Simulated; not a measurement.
# CuCl2Ca2O2, r2SCAN +U: a self-consistent calculation at fixed positions

Program: an electronic-structure code (development build), plane waves with its own PAW datasets. The cell is strained, with displaced atoms. It was generated, and needn't be a real material.

## Input

Lengths are in Å, energies in eV and positions fractional. Keys for the starting density, mixing and convergence are left out.

```yaml
crystal:
  lattice:
    - [0.007183, 3.954876, -0.033388]
    - [3.959194, 0.007183, 0.020387]
    - [1.943573, 2.045906, -7.660718]
  atoms:
    - { symbol: Cu, position: [0.424964, 0.568036, 0.978023], spin: 1.0 }
    - { symbol: Cl, position: [0.307001, 0.356619, 0.382713], spin: 0.0 }
    - { symbol: Cl, position: [0.697959, 0.722693, 0.615443], spin: 0.0 }
    - { symbol: Ca, position: [0.105199, 0.068717, 0.799162], spin: 0.0 }
    - { symbol: Ca, position: [0.908304, 0.909651, 0.248257], spin: 0.0 }
    - { symbol: O, position: [0.481075, 0.991441, 0.032488], spin: 0.0 }
    - { symbol: O, position: [0.964194, 0.555395, 0.980223], spin: 0.0 }
kpoints:
  mp_grid: { grid: [5, 5, 3], shift: [0.0, 0.5, 0.5] }
magnetization:
  spin_polarized: true
scf:
  occupations: { method: fermi_dirac }
hamiltonian:
  pseudopotentials: { kind: paw }
  xc: r2scan
  hubbard:
    projectors: all-electron-ortho-atomic
    sites: [{ species: Cu, l: d, u_eff: 4.79 }]
basis:
  ecutwfc: 500
```

## Result

- Free energy: -13587.5719 eV per cell, -1941.0817 eV per atom (its zero depends on the PAW datasets)
- Energy extrapolated to zero smearing: -13587.5699 eV per cell
- Valence electrons: 65
- k-points at the start of the run: 38
- Spin: collinear
- Total spin moment of the cell: about 1.0 μB

Electrons near each atom are the smooth valence density's integral over a sphere (radii in Å: Cu 1.40, Cl 1.28, Ca 1.40, O 0.95). The spheres may overlap, only waves up to 11 Å⁻¹ are summed, and the values aren't ionic charges. The spin moments are the program's own, from other spheres that don't overlap.

| Atom | Electrons | Spin moment, μB |
|---|---|---|
| Cu 1 | 19.07 | 0.63 |
| Cl 2 | 6.27 | 0.00 |
| Cl 3 | 6.27 | 0.00 |
| Ca 4 | 8.49 | 0.00 |
| Ca 5 | 8.34 | 0.00 |
| O 6 | 5.65 | 0.19 |
| O 7 | 5.72 | 0.13 |

Eigenvalues of the Hubbard occupation matrices (spin up; spin down):

- Cu 1 3d: 0.98 0.99 0.99 1.00 1.00; 0.40 0.98 0.99 1.00 1.00

Long-wave Fourier components of the smooth valence density, as the integral over the cell of the density times exp(-iG·r), in electrons:

| h k l | d, Å | Re | Im |
|---|---|---|---|
| 0 0 1 | 7.653 | 22.7 | 1.55 |
| 1 0 1 | 3.845 | -7.60 | -8.56 |
| 0 1 0 | 3.842 | -6.09 | 10.4 |
| 0 0 2 | 3.826 | 14.0 | 7.26 |
| 0 1 1 | 3.823 | -9.72 | 4.92 |
| 1 0 0 | 3.813 | -6.45 | -7.11 |
| 1 0 2 | 3.151 | -10.7 | -4.21 |
| 0 1 -1 | 3.144 | -9.08 | 8.66 |
| 0 1 2 | 3.112 | -16.1 | 1.28 |
| 1 0 -1 | 3.100 | -12.1 | -6.57 |
| 1 1 1 | 2.803 | 21.3 | -0.20 |
| 1 -1 0 | 2.793 | 17.3 | 8.64 |
| 1 -1 1 | 2.640 | -1.58 | 7.96 |
| 1 1 2 | 2.636 | -0.75 | 6.21 |

This state isn't known to be the ground state.
